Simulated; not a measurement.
# KAuPb3, HSE06: a self-consistent calculation at fixed positions

Program: an electronic-structure code (development build), plane waves with its own PAW datasets. The cell is a known structure type with other elements put in, then strained and with its atoms displaced. It was generated, and needn't be a real material.

## Input

Lengths are in Å, energies in eV and positions fractional. Keys for the starting density, mixing and convergence are left out.

```yaml
crystal:
  lattice:
    - [0.038713, 5.143718, 0.056821]
    - [5.078848, 0.038713, -0.029589]
    - [2.591672, 2.52805, -5.765257]
  atoms:
    - { symbol: K, position: [0.000777, 0.021492, 0.994592] }
    - { symbol: Au, position: [0.344663, 0.39728, 0.27188] }
    - { symbol: Pb, position: [0.613404, 0.600932, 0.78954] }
    - { symbol: Pb, position: [0.246316, 0.746214, 0.508428] }
    - { symbol: Pb, position: [0.763088, 0.276146, 0.488744] }
kpoints:
  mp_grid: { grid: [2, 3, 2], shift: [0, 0, 0] }
magnetization:
  spin_polarized: false
scf:
  occupations: { method: fermi_dirac }
hamiltonian:
  pseudopotentials: { kind: paw }
  xc: hse06
basis:
  ecutwfc: 420
```

## Result

The hybrid ran on the mesh above. Its free energy and density were then corrected to a 4×4×3 mesh, by adding the change that a PBE run showed between the two meshes.

- Free energy: -50421.6734 eV per cell, -10084.3347 eV per atom (its zero depends on the PAW datasets)
- Valence electrons: 70
- k-points at the start of the run: 8
- Spin: not polarised

Electrons near each atom are the smooth valence density's integral over a sphere (radii in Å: K 1.40, Au 1.40, Pb 1.40). The spheres may overlap, only waves up to 11 Å⁻¹ are summed, and the values aren't ionic charges.

| Atom | Electrons |
|---|---|
| K 1 | 7.83 |
| Au 2 | 17.89 |
| Pb 3 | 12.11 |
| Pb 4 | 12.06 |
| Pb 5 | 12.06 |

Long-wave Fourier components of the smooth valence density, as its integral over the cell times exp(-iG·r), in electrons:

| h k l | d, Å | Re | Im |
|---|---|---|---|
| 0 0 1 | 5.777 | -15.1 | -5.18 |
| 1 0 0 | 4.737 | -8.86 | -6.00 |
| 0 1 1 | 4.669 | -8.30 | 6.10 |
| 1 0 1 | 4.660 | -13.2 | 4.49 |
| 0 1 0 | 4.629 | -16.1 | -3.81 |
| 1 1 1 | 3.641 | 10.5 | -0.40 |
| 1 -1 0 | 3.586 | 9.58 | 3.71 |
| 1 0 -1 | 3.116 | 17.8 | 1.47 |
| 1 1 0 | 3.091 | 21.4 | 2.26 |
| 0 1 2 | 3.086 | 20.1 | -3.00 |
| 1 -1 -1 | 3.080 | 16.3 | 4.12 |
| 1 1 2 | 3.071 | 19.7 | -5.90 |
| 0 1 -1 | 3.052 | 18.7 | -2.42 |
| 1 0 2 | 3.051 | 15.8 | 0.90 |

This state isn't known to be the ground state.
